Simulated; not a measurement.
# Ag3SI, PBE: a self-consistent calculation at fixed positions

Program: an electronic-structure code (development build), plane waves with its own PAW datasets. The cell is strained, with displaced atoms. It was generated, and needn't be a real material.

## Input

Lengths are in Å, energies in eV and positions fractional. Keys for the starting density, mixing and convergence are left out.

```yaml
crystal:
  lattice:
    - [4.821455, -0.106393, -0.045218]
    - [-0.106393, 4.957398, 0.085782]
    - [-0.045218, 0.085782, 5.141482]
  atoms:
    - { symbol: Ag, position: [0.533347, 0.891843, 0.017279] }
    - { symbol: Ag, position: [0.050885, 0.546586, 0.889212] }
    - { symbol: Ag, position: [0.935911, 0.013201, 0.496575] }
    - { symbol: S, position: [0.016591, 0.99793, 0.019858] }
    - { symbol: I, position: [0.48005, 0.51838, 0.460023] }
kpoints:
  mp_grid: { grid: [4, 4, 4], shift: [0.5, 0.5, 0.5] }
magnetization:
  spin_polarized: false
scf:
  occupations: { method: fermi_dirac }
  lower_state_search: "off"
hamiltonian:
  pseudopotentials: { kind: paw }
  xc: pbe
basis:
  ecutwfc: 420
```

## Result

- Free energy: -31186.7301 eV per cell, -6237.3460 eV per atom (its zero depends on the PAW datasets)
- Energy extrapolated to zero smearing: -31186.7299 eV per cell
- Valence electrons: 80
- k-points at the start of the run: 32
- Spin: not polarised

Electrons near each atom are the smooth valence density's integral over a sphere (radii in Å: Ag 1.40, S 1.32, I 1.40). The spheres may overlap, only waves up to 11 Å⁻¹ are summed, and the values aren't ionic charges.

| Atom | Electrons |
|---|---|
| Ag 1 | 18.06 |
| Ag 2 | 17.98 |
| Ag 3 | 17.91 |
| S 4 | 5.45 |
| I 5 | 15.06 |

Long-wave Fourier components of the smooth valence density, as its integral over the cell times exp(-iG·r), in electrons:

| h k l | d, Å | Re | Im |
|---|---|---|---|
| 0 0 1 | 5.139 | 3.39 | 4.28 |
| 0 1 0 | 4.952 | 3.96 | 15.1 |
| 1 0 0 | 4.817 | 5.08 | 2.40 |
| 0 1 1 | 3.627 | -0.32 | 4.17 |
| 1 0 -1 | 3.545 | -4.84 | -17.1 |
| 1 -1 0 | 3.530 | 4.01 | 20.1 |
| 0 1 -1 | 3.508 | 2.22 | 19.3 |
| 1 0 1 | 3.485 | 0.80 | 7.16 |
| 1 1 0 | 3.381 | 3.86 | 5.81 |
| 1 -1 -1 | 2.960 | -36.9 | 11.6 |
| 1 -1 1 | 2.861 | -33.0 | -8.39 |
| 1 1 1 | 2.839 | -41.8 | -12.3 |
| 1 1 -1 | 2.811 | -31.6 | 3.86 |
| 0 0 2 | 2.569 | 33.5 | 12.8 |

This state isn't known to be the ground state.
